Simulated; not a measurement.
# BiPr, PBE: a self-consistent calculation at fixed positions

Program: an electronic-structure code (development build), plane waves with its own PAW datasets. The cell is a known structure type with other elements put in, then strained and with its atoms displaced. It was generated, and needn't be a real material.

## Input

Lengths are in Å, energies in eV and positions fractional. Keys for the starting density, mixing and convergence are left out.

```yaml
crystal:
  lattice:
    - [-0.03222, 3.239744, 3.255936]
    - [3.295806, -0.043305, 3.267022]
    - [3.302939, 3.257962, -0.050438]
  atoms:
    - { symbol: Bi, position: [0.026221, 0.000279, 0.017217] }
    - { symbol: Pr, position: [0.490114, 0.544266, 0.460421] }
kpoints:
  mp_grid: { grid: [5, 5, 5], shift: [0.0, 0.5, 0.5] }
magnetization:
  spin_polarized: false
scf:
  occupations: { method: cold, width: 0.0947 }
  lower_state_search: "off"
hamiltonian:
  pseudopotentials: { kind: paw }
  xc: pbe
basis:
  ecutwfc: 420
```

## Result

- Free energy: -19331.7745 eV per cell, -9665.8873 eV per atom (its zero depends on the PAW datasets)
- Energy extrapolated to zero smearing: -19331.7549 eV per cell
- Valence electrons: 28
- k-points at the start of the run: 63
- Spin: not polarised

Electrons near each atom are the smooth valence density's integral over a sphere (radii in Å: Bi 1.40, Pr 1.40). The spheres may overlap, only waves up to 11 Å⁻¹ are summed, and the values aren't ionic charges.

| Atom | Electrons |
|---|---|
| Bi 1 | 13.03 |
| Pr 2 | 10.37 |

Long-wave Fourier components of the smooth valence density, as its integral over the cell times exp(-iG·r), in electrons:

| h k l | d, Å | Re | Im |
|---|---|---|---|
| 0 0 1 | 3.829 | 2.71 | -2.92 |
| 0 1 0 | 3.818 | 2.82 | 2.03 |
| 1 0 0 | 3.800 | 2.41 | -2.09 |
| 1 1 1 | 3.751 | 2.16 | -2.91 |
| 0 1 1 | 3.315 | 15.0 | -1.15 |
| 1 1 0 | 3.286 | 14.7 | -2.78 |
| 1 0 1 | 3.270 | 14.2 | -0.44 |
| 1 0 -1 | 2.348 | 9.34 | -1.01 |
| 0 1 -1 | 2.340 | 8.79 | -1.25 |
| 1 -1 0 | 2.337 | 9.01 | 0.31 |
| 1 2 1 | 2.320 | 8.89 | -2.41 |
| 1 1 2 | 2.319 | 8.64 | -1.07 |
| 2 1 1 | 2.296 | 8.47 | -1.99 |
| 1 -1 -1 | 2.002 | 1.80 | -0.50 |

This state isn't known to be the ground state.
